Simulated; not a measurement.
# BaO, a composed functional: a self-consistent calculation at fixed positions

Program: an electronic-structure code (development build), plane waves with its own PAW datasets. The cell matches entry 1011362 of the Crystallography Open Database, at 1.037 times its volume per atom.

## Input

Lengths are in Å, energies in eV and positions fractional. Keys for the starting density, mixing and convergence are left out.

```yaml
crystal:
  lattice:
    - [0.0, 2.781392, 2.781392]
    - [2.781392, 0.0, 2.781392]
    - [2.781392, 2.781392, 0.0]
  atoms:
    - { symbol: Ba, position: [0.0, 0.0, 0.0] }
    - { symbol: O, position: [0.5, 0.5, 0.5] }
kpoints:
  mp_grid: { grid: [6, 6, 6], shift: [0.0, 0.0, 0.0] }
magnetization:
  spin_polarized: false
scf:
  occupations: { method: fermi_dirac, width: 0.0225 }
  lower_state_search: "off"
hamiltonian:
  pseudopotentials: { kind: paw }
  xc: { exchange: { pbe: 0.19, rpw86: 0.81 }, correlation: pbesol }
basis:
  ecutwfc: 420
```

## Result

- Free energy: -6581.6999 eV per cell, -3290.8499 eV per atom (its zero depends on the PAW datasets)
- Energy extrapolated to zero smearing: -6581.6999 eV per cell
- Valence electrons: 16
- k-points at the start of the run: 16
- Spin: not polarised

Electrons near each atom are the smooth valence density's integral over a sphere (radii in Å: Ba 1.40, O 0.95). The spheres may overlap, only waves up to 11 Å⁻¹ are summed, and the values aren't ionic charges.

| Atom | Electrons |
|---|---|
| Ba 1 | 7.41 |
| O 2 | 5.59 |

Long-wave Fourier components of the smooth valence density, as its integral over the cell times exp(-iG·r), in electrons:

| h k l | d, Å | Re | Im |
|---|---|---|---|
| 0 0 1 | 3.212 | -0.94 | 0.00 |
| 0 1 0 | 3.212 | -0.94 | 0.00 |
| 1 0 0 | 3.212 | -0.94 | 0.00 |
| 1 1 1 | 3.212 | -0.94 | 0.00 |
| 0 1 1 | 2.781 | 7.40 | 0.00 |
| 1 0 1 | 2.781 | 7.40 | 0.00 |
| 1 1 0 | 2.781 | 7.40 | 0.00 |
| 0 1 -1 | 1.967 | 3.74 | 0.00 |
| 1 0 -1 | 1.967 | 3.74 | 0.00 |
| 1 1 2 | 1.967 | 3.74 | 0.00 |
| 1 2 1 | 1.967 | 3.74 | 0.00 |
| 1 -1 0 | 1.967 | 3.74 | 0.00 |
| 2 1 1 | 1.967 | 3.74 | 0.00 |
| 0 1 2 | 1.677 | -2.03 | 0.00 |

This state isn't known to be the ground state.
